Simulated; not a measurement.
# O4K2Mn2, a composed functional: a self-consistent calculation at fixed positions

Program: an electronic-structure code (development build), plane waves with its own PAW datasets. The cell is a known structure type with other elements put in, at an estimated volume. It was generated, and needn't be a real material.

## Input

Lengths are in Å, energies in eV and positions fractional. Keys for the starting density, mixing and convergence are left out.

```yaml
crystal:
  lattice:
    - [5.244058, 0.0, 0.0]
    - [0.0, 3.135441, 0.0]
    - [0.0, 0.0, 6.937109]
  atoms:
    - { symbol: O, position: [0.25, 0.75, 0.875] }
    - { symbol: O, position: [0.75, 0.25, 0.125] }
    - { symbol: K, position: [0.25, 0.25, 0.125] }
    - { symbol: K, position: [0.75, 0.75, 0.875] }
    - { symbol: Mn, position: [0.25, 0.25, 0.625] }
    - { symbol: Mn, position: [0.75, 0.75, 0.375] }
    - { symbol: O, position: [0.25, 0.75, 0.375] }
    - { symbol: O, position: [0.75, 0.25, 0.625] }
kpoints:
  mp_grid: { grid: [4, 6, 3], shift: [0.0, 0.0, 0.5] }
magnetization:
  spin_polarized: false
scf:
  occupations: { method: fermi_dirac }
  lower_state_search: "off"
hamiltonian:
  pseudopotentials: { kind: paw }
  xc:
    exchange: { pbe: { weight: 1.0, kappa: 0.995, mu: 0.1851 } }
    correlation: pbe
basis:
  ecutwfc: 420
```

## Result

- Free energy: -13089.6703 eV per cell, -1636.2088 eV per atom (its zero depends on the PAW datasets)
- Energy extrapolated to zero smearing: -13089.3975 eV per cell
- Valence electrons: 72
- k-points at the start of the run: 24
- Spin: not polarised

Electrons near each atom are the smooth valence density's integral over a sphere (radii in Å: O 0.95, K 1.40, Mn 1.40). The spheres may overlap, only waves up to 11 Å⁻¹ are summed, and the values aren't ionic charges.

| Atom | Electrons |
|---|---|
| O 1 | 5.47 |
| O 2 | 5.47 |
| K 3 | 8.14 |
| K 4 | 8.14 |
| Mn 5 | 13.75 |
| Mn 6 | 13.75 |
| O 7 | 5.44 |
| O 8 | 5.44 |

Long-wave Fourier components of the smooth valence density, as the integral over the cell of the density times exp(-iG·r), in electrons:

| h k l | d, Å | Re | Im |
|---|---|---|---|
| 0 0 1 | 6.937 | -8.17 | 0.00 |
| 1 0 1 | 4.183 | 7.86 | 0.00 |
| 1 0 -1 | 4.183 | -7.86 | 0.00 |
| 0 0 2 | 3.469 | -0.05 | 0.00 |
| 1 0 2 | 2.893 | -12.5 | 0.00 |
| 1 0 -2 | 2.893 | 12.5 | 0.00 |
| 0 1 1 | 2.857 | 7.06 | 0.00 |
| 0 1 -1 | 2.857 | -7.06 | 0.00 |
| 1 1 0 | 2.691 | -11.9 | 0.00 |
| 1 -1 0 | 2.691 | 11.9 | 0.00 |
| 2 0 0 | 2.622 | -43.8 | 0.00 |
| 1 1 1 | 2.509 | 6.99 | 0.00 |
| 1 1 -1 | 2.509 | 6.99 | 0.00 |
| 1 -1 1 | 2.509 | -6.99 | 0.00 |

This state isn't known to be the ground state. Spin polarisation was switched off, and a magnetic state may lie much lower.
